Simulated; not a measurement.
# Ag2Zr2O8, r2SCAN: a self-consistent calculation at fixed positions

Program: an electronic-structure code (development build), plane waves with its own PAW datasets. The cell is a known structure type with other elements put in, at an estimated volume. It was generated, and needn't be a real material.

## Input

Lengths are in Å, energies in eV and positions fractional. Keys for the starting density, mixing and convergence are left out.

```yaml
crystal:
  lattice:
    - [-3.421442, 3.421442, 3.096007]
    - [3.421442, -3.421442, 3.096007]
    - [3.421442, 3.421442, -3.096007]
  atoms:
    - { symbol: Ag, position: [0.375, 0.625, 0.75] }
    - { symbol: Ag, position: [0.625, 0.375, 0.25] }
    - { symbol: Zr, position: [0.875, 0.125, 0.75] }
    - { symbol: Zr, position: [0.125, 0.875, 0.25] }
    - { symbol: O, position: [0.2611, 0.1953, 0.0658] }
    - { symbol: O, position: [0.1953, 0.6295, 0.9342] }
    - { symbol: O, position: [0.6295, 0.1953, 0.4342] }
    - { symbol: O, position: [0.1953, 0.2611, 0.5658] }
    - { symbol: O, position: [0.7389, 0.8047, 0.9342] }
    - { symbol: O, position: [0.8047, 0.7389, 0.4342] }
    - { symbol: O, position: [0.3705, 0.8047, 0.5658] }
    - { symbol: O, position: [0.8047, 0.3705, 0.0658] }
kpoints:
  mp_grid: { grid: [4, 4, 4], shift: [0.5, 0.5, 0.5] }
magnetization:
  spin_polarized: false
scf:
  occupations: { method: fermi_dirac }
  lower_state_search: "off"
hamiltonian:
  pseudopotentials: { kind: paw }
  xc: r2scan
basis:
  ecutwfc: 500
```

## Result

- Free energy: -28130.1446 eV per cell, -2344.1787 eV per atom (its zero depends on the PAW datasets)
- Energy extrapolated to zero smearing: -28130.0098 eV per cell
- Valence electrons: 110
- k-points at the start of the run: 11
- Spin: not polarised

Electrons near each atom are the smooth valence density's integral over a sphere (radii in Å: Ag 1.40, Zr 1.40, O 0.95). The spheres may overlap, only waves up to 11 Å⁻¹ are summed, and the values aren't ionic charges.

| Atom | Electrons |
|---|---|
| Ag 1 | 21.15 |
| Ag 2 | 21.15 |
| Zr 3 | 9.88 |
| Zr 4 | 9.88 |
| O 5 | 5.91 |
| O 6 | 5.91 |
| O 7 | 5.91 |
| O 8 | 5.91 |
| O 9 | 5.91 |
| O 10 | 5.91 |
| O 11 | 5.91 |
| O 12 | 5.91 |

Long-wave Fourier components of the smooth valence density, as its integral over the cell times exp(-iG·r), in electrons:

| h k l | d, Å | Re | Im |
|---|---|---|---|
| 0 1 0 | 4.591 | -10.9 | 0.00 |
| 0 1 -1 | 4.591 | 10.9 | 0.00 |
| 1 0 0 | 4.591 | -10.9 | 0.00 |
| 1 0 -1 | 4.591 | -10.9 | 0.00 |
| 1 -1 1 | 3.421 | -46.1 | 0.00 |
| 1 -1 -1 | 3.421 | 46.1 | 0.00 |
| 0 1 1 | 2.744 | -19.2 | 0.00 |
| 0 1 -2 | 2.744 | 19.2 | 0.00 |
| 1 0 1 | 2.744 | 19.2 | 0.00 |
| 1 0 -2 | 2.744 | 19.2 | 0.00 |
| 1 -2 0 | 2.744 | 19.2 | 0.00 |
| 1 -2 1 | 2.744 | 19.2 | 0.00 |
| 2 -1 0 | 2.744 | 19.2 | 0.00 |
| 2 -1 -1 | 2.744 | -19.2 | 0.00 |

This state isn't known to be the ground state.
